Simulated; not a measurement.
# ThTe, r2SCAN: a self-consistent calculation at fixed positions

Program: an electronic-structure code (development build), plane waves with its own PAW datasets. The cell is a known structure type with other elements put in, at an estimated volume. It was generated, and needn't be a real material.

## Input

Lengths are in Å, energies in eV and positions fractional. Keys for the starting density, mixing and convergence are left out.

```yaml
crystal:
  lattice:
    - [0.0, 3.257407, 3.257407]
    - [3.257407, 0.0, 3.257407]
    - [3.257407, 3.257407, 0.0]
  atoms:
    - { symbol: Th, position: [0.0, 0.0, 0.0] }
    - { symbol: Te, position: [0.5, 0.5, 0.5] }
kpoints:
  mp_grid: { grid: [5, 5, 5], shift: [0.0, 0.0, 0.0] }
magnetization:
  spin_polarized: false
scf:
  occupations: { method: fermi_dirac, width: 0.0498 }
  lower_state_search: "off"
hamiltonian:
  pseudopotentials: { kind: paw }
  xc: r2scan
basis:
  ecutwfc: 500
```

## Result

- Free energy: -20241.5692 eV per cell, -10120.7846 eV per atom (its zero depends on the PAW datasets)
- Energy extrapolated to zero smearing: -20241.5568 eV per cell
- Valence electrons: 28
- k-points at the start of the run: 10
- Spin: not polarised

Electrons near each atom are the smooth valence density's integral over a sphere (radii in Å: Th 1.40, Te 1.40). The spheres may overlap, only waves up to 11 Å⁻¹ are summed, and the values aren't ionic charges.

| Atom | Electrons |
|---|---|
| Th 1 | 8.46 |
| Te 2 | 14.27 |

Long-wave Fourier components of the smooth valence density, as the integral over the cell of the density times exp(-iG·r), in electrons:

| h k l | d, Å | Re | Im |
|---|---|---|---|
| 0 1 0 | 3.761 | -5.66 | 0.00 |
| 1 0 0 | 3.761 | -5.66 | 0.00 |
| 0 0 1 | 3.761 | -5.66 | 0.00 |
| 1 1 1 | 3.761 | -5.66 | 0.00 |
| 0 1 1 | 3.257 | 14.4 | 0.00 |
| 1 0 1 | 3.257 | 14.4 | 0.00 |
| 1 1 0 | 3.257 | 14.4 | 0.00 |
| 1 -1 0 | 2.303 | 9.06 | 0.00 |
| 0 1 -1 | 2.303 | 9.06 | 0.00 |
| 1 0 -1 | 2.303 | 9.06 | 0.00 |
| 1 1 2 | 2.303 | 9.06 | 0.00 |
| 1 2 1 | 2.303 | 9.06 | 0.00 |
| 2 1 1 | 2.303 | 9.06 | 0.00 |
| 0 1 2 | 1.964 | -4.79 | 0.00 |

This state isn't known to be the ground state.
